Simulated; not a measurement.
# Eu2, PBE +U: a self-consistent calculation at fixed positions

Program: an electronic-structure code (development build), plane waves with its own PAW datasets. The cell matches entry 9008534 of the Crystallography Open Database, at 1.004 times its volume per atom.

## Input

Lengths are in Å, energies in eV and positions fractional. Keys for the starting density, mixing and convergence are left out.

```yaml
crystal:
  lattice:
    - [-2.27891026, 2.27891026, 2.27891026]
    - [2.27891026, -2.27891026, 2.27891026]
    - [4.55782052, 4.55782052, -4.55782052]
  atoms:
    - { symbol: Eu, position: [0.0, 0.0, 0.0], spin: 7.0 }
    - { symbol: Eu, position: [0.0, 0.0, 0.5], spin: -7.0 }
kpoints:
  mp_grid: { grid: [6, 6, 3], shift: [0.5, 0.5, 0.0] }
magnetization:
  spin_polarized: true
scf:
  occupations: { method: cold, width: 0.1357 }
hamiltonian:
  pseudopotentials: { kind: paw }
  xc: pbe
  hubbard:
    projectors: all-electron-ortho-atomic
    sites: [{ species: Eu, l: f, u_eff: 3.82 }]
basis:
  ecutwfc: 420
```

## Result

- Free energy: -17532.5788 eV per cell, -8766.2894 eV per atom (its zero depends on the PAW datasets)
- Energy extrapolated to zero smearing: -17532.5797 eV per cell
- Valence electrons: 34
- k-points at the start of the run: 54 (the crystal's symmetry wasn't imposed)
- Spin: collinear
- Total spin moment of the cell: about 0.0 μB

Electrons near each atom are the smooth valence density's integral over a sphere (radii in Å: Eu 1.40). The spheres may overlap, only waves up to 11 Å⁻¹ are summed, and the values aren't ionic charges. The spin moments are the program's own, from other spheres that don't overlap.

| Atom | Electrons | Spin moment, μB |
|---|---|---|
| Eu 1 | 14.80 | 7.09 |
| Eu 2 | 14.80 | -7.09 |

Long-wave Fourier components of the smooth valence density, as its integral over the cell times exp(-iG·r), in electrons:

| h k l | d, Å | Re | Im |
|---|---|---|---|
| 0 0 2 | 3.223 | 20.7 | 0.00 |
| 0 1 0 | 3.223 | 20.7 | 0.00 |
| 0 1 -2 | 3.223 | 20.7 | 0.00 |
| 1 0 0 | 3.223 | 20.7 | 0.00 |
| 1 0 -2 | 3.223 | 20.7 | 0.00 |
| 1 -1 0 | 3.223 | 20.6 | 0.00 |
| 1 1 -2 | 2.279 | 14.8 | 0.00 |
| 1 -1 2 | 2.279 | 14.9 | 0.00 |
| 1 -1 -2 | 2.279 | 14.9 | 0.00 |
| 0 1 2 | 1.861 | 10.8 | 0.00 |
| 0 1 -4 | 1.861 | 10.8 | 0.00 |
| 0 2 -2 | 1.861 | 10.8 | 0.00 |
| 1 0 2 | 1.861 | 10.8 | 0.00 |
| 1 0 -4 | 1.861 | 10.8 | 0.00 |

This state isn't known to be the ground state.
